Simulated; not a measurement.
# GdRu5, PBE: a self-consistent calculation at fixed positions

Program: an electronic-structure code (development build), plane waves with its own PAW datasets. The cell is a known structure type with other elements put in, at an estimated volume. It was generated, and needn't be a real material.

## Input

Lengths are in Å, energies in eV and positions fractional. Keys for the starting density, mixing and convergence are left out.

```yaml
crystal:
  lattice:
    - [5.175167, 0.0, 0.0]
    - [-2.587584, 4.481827, 0.0]
    - [0.0, 0.0, 4.311972]
  atoms:
    - { symbol: Gd, position: [0.0, 0.0, 0.0] }
    - { symbol: Ru, position: [0.5, 0.0, 0.5] }
    - { symbol: Ru, position: [0.5, 0.5, 0.5] }
    - { symbol: Ru, position: [0.0, 0.5, 0.5] }
    - { symbol: Ru, position: [0.3333, 0.6667, 0.0] }
    - { symbol: Ru, position: [0.6666, 0.3333, 0.0] }
kpoints:
  mp_grid: { grid: [4, 4, 4], shift: [0.0, 0.0, 0.0] }
magnetization:
  spin_polarized: false
scf:
  occupations: { method: fermi_dirac, width: 0.0445 }
  lower_state_search: "off"
hamiltonian:
  pseudopotentials: { kind: paw }
  xc: pbe
basis:
  ecutwfc: 420
```

## Result

- Free energy: -38717.5116 eV per cell, -6452.9186 eV per atom (its zero depends on the PAW datasets)
- Energy extrapolated to zero smearing: -38717.3870 eV per cell
- Valence electrons: 98
- k-points at the start of the run: 21
- Spin: not polarised

Electrons near each atom are the smooth valence density's integral over a sphere (radii in Å: Gd 1.40, Ru 1.40). The spheres may overlap, only waves up to 11 Å⁻¹ are summed, and the values aren't ionic charges.

| Atom | Electrons |
|---|---|
| Gd 1 | 15.91 |
| Ru 2 | 15.39 |
| Ru 3 | 15.39 |
| Ru 4 | 15.39 |
| Ru 5 | 15.31 |
| Ru 6 | 15.31 |

Long-wave Fourier components of the smooth valence density, as its integral over the cell times exp(-iG·r), in electrons:

| h k l | d, Å | Re | Im |
|---|---|---|---|
| 0 1 0 | 4.482 | -11.4 | 0.00 |
| 1 0 0 | 4.482 | -11.4 | 0.00 |
| 1 -1 0 | 4.482 | -11.4 | 0.00 |
| 0 0 1 | 4.312 | 1.12 | 0.00 |
| 0 1 1 | 3.107 | 10.8 | 0.00 |
| 0 1 -1 | 3.107 | 10.8 | 0.00 |
| 1 0 1 | 3.107 | 10.8 | 0.00 |
| 1 0 -1 | 3.107 | 10.8 | 0.00 |
| 1 -1 1 | 3.107 | 10.8 | 0.00 |
| 1 -1 -1 | 3.107 | 10.8 | 0.00 |
| 1 1 0 | 2.588 | 17.3 | 0.01 |
| 1 -2 0 | 2.588 | 17.3 | 0.01 |
| 2 -1 0 | 2.588 | 17.3 | 0.01 |
| 0 2 0 | 2.241 | 21.4 | 0.00 |

This state isn't known to be the ground state.
